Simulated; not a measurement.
# Pb, r2SCAN: a self-consistent calculation at fixed positions

Program: an electronic-structure code (development build), plane waves with its own PAW datasets. The cell is a known structure type with other elements put in, then strained and with its atoms displaced. It was generated, and needn't be a real material.

## Input

Lengths are in Å, energies in eV and positions fractional. Keys for the starting density, mixing and convergence are left out.

```yaml
crystal:
  lattice:
    - [-0.007193, 2.523123, 2.52237]
    - [2.554041, -0.000116, 2.515293]
    - [2.573422, 2.535427, -0.019498]
  atoms:
    - { symbol: Pb, position: [0.996163, 0.998533, 0.089732] }
kpoints:
  mp_grid: { grid: [6, 6, 6], shift: [0.0, 0.0, 0.0] }
magnetization:
  spin_polarized: false
scf:
  occupations: { method: fermi_dirac }
  lower_state_search: "off"
hamiltonian:
  pseudopotentials: { kind: paw }
  xc: r2scan
basis:
  ecutwfc: 500
```

## Result

- Free energy: -11920.7782 eV per cell, -11920.7782 eV per atom (its zero depends on the PAW datasets)
- Energy extrapolated to zero smearing: -11920.7608 eV per cell
- Valence electrons: 14
- k-points at the start of the run: 112
- Spin: not polarised

Electrons near each atom are the smooth valence density's integral over a sphere (radii in Å: Pb 1.40). The spheres may overlap, only waves up to 11 Å⁻¹ are summed, and the values aren't ionic charges.

| Atom | Electrons |
|---|---|
| Pb 1 | 11.94 |

Long-wave Fourier components of the smooth valence density, as its integral over the cell times exp(-iG·r), in electrons:

| h k l | d, Å | Re | Im |
|---|---|---|---|
| 0 0 1 | 2.954 | 6.21 | -3.93 |
| 1 0 0 | 2.935 | 7.29 | 0.18 |
| 0 1 0 | 2.925 | 7.27 | 0.07 |
| 1 1 1 | 2.924 | 6.26 | -3.68 |
| 0 1 1 | 2.567 | 5.28 | -3.27 |
| 1 0 1 | 2.529 | 5.22 | -3.13 |
| 1 1 0 | 2.529 | 6.09 | 0.20 |
| 1 0 -1 | 1.811 | 2.96 | 1.97 |
| 1 1 2 | 1.806 | 1.62 | -3.14 |
| 1 -1 0 | 1.798 | 3.50 | 0.05 |
| 0 1 -1 | 1.793 | 2.92 | 1.89 |
| 1 2 1 | 1.792 | 3.02 | -1.73 |
| 2 1 1 | 1.784 | 3.01 | -1.67 |
| 0 1 2 | 1.551 | 1.08 | -2.23 |

This state isn't known to be the ground state.
